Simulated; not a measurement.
# F6Cl2Ir, r2SCAN: a self-consistent calculation at fixed positions

Program: an electronic-structure code (development build), plane waves with its own PAW datasets. The cell is a known structure type with other elements put in, then strained and with its atoms displaced. It was generated, and needn't be a real material.

## Input

Lengths are in Å, energies in eV and positions fractional. Keys for the starting density, mixing and convergence are left out.

```yaml
crystal:
  lattice:
    - [5.52586, -0.025474, -0.018762]
    - [-2.784991, 4.718077, 0.025388]
    - [-0.015073, 0.014849, 4.477514]
  atoms:
    - { symbol: F, position: [0.166494, 0.832917, 0.157617] }
    - { symbol: F, position: [0.187318, 0.331819, 0.22373] }
    - { symbol: F, position: [0.70489, 0.863272, 0.16324] }
    - { symbol: F, position: [0.868122, 0.211298, 0.787824] }
    - { symbol: F, position: [0.328364, 0.189327, 0.779559] }
    - { symbol: F, position: [0.854293, 0.713923, 0.784931] }
    - { symbol: Cl, position: [0.338927, 0.671158, 0.709711] }
    - { symbol: Cl, position: [0.619239, 0.287796, 0.257236] }
    - { symbol: Ir, position: [0.001171, 0.974915, 0.990025] }
kpoints:
  mp_grid: { grid: [4, 4, 4], shift: [0.5, 0.5, 0.5] }
magnetization:
  spin_polarized: false
scf:
  occupations: { method: fermi_dirac }
  lower_state_search: "off"
hamiltonian:
  pseudopotentials: { kind: paw }
  xc: r2scan
basis:
  ecutwfc: 500
```

## Result

- Free energy: -18958.5298 eV per cell, -2106.5033 eV per atom (its zero depends on the PAW datasets)
- Energy extrapolated to zero smearing: -18958.3853 eV per cell
- Valence electrons: 73
- k-points at the start of the run: 32
- Spin: not polarised

Electrons near each atom are the smooth valence density's integral over a sphere (radii in Å: F 0.96, Cl 1.28, Ir 1.40). The spheres may overlap, only waves up to 11 Å⁻¹ are summed, and the values aren't ionic charges.

| Atom | Electrons |
|---|---|
| F 1 | 6.94 |
| F 2 | 6.67 |
| F 3 | 6.98 |
| F 4 | 6.66 |
| F 5 | 6.74 |
| F 6 | 7.17 |
| Cl 7 | 5.96 |
| Cl 8 | 5.97 |
| Ir 9 | 19.65 |

Long-wave Fourier components of the smooth valence density, as its integral over the cell times exp(-iG·r), in electrons:

| h k l | d, Å | Re | Im |
|---|---|---|---|
| 1 -1 0 | 4.784 | 16.3 | -1.65 |
| 1 0 0 | 4.746 | 15.2 | -2.18 |
| 0 1 0 | 4.705 | 15.5 | 0.22 |
| 0 0 1 | 4.477 | 22.7 | 2.23 |
| 1 -1 -1 | 3.284 | 10.4 | -3.46 |
| 1 0 -1 | 3.261 | 15.5 | -1.81 |
| 0 1 1 | 3.254 | 14.9 | 3.18 |
| 1 -1 1 | 3.254 | 13.8 | -1.54 |
| 1 0 1 | 3.253 | 10.8 | 3.64 |
| 0 1 -1 | 3.233 | 13.0 | 4.63 |
| 2 -1 0 | 2.763 | 4.56 | -0.69 |
| 1 -2 0 | 2.739 | 4.44 | -4.45 |
| 1 1 0 | 2.717 | 4.17 | 5.67 |
| 2 -2 0 | 2.392 | -4.06 | -3.04 |

This state isn't known to be the ground state.
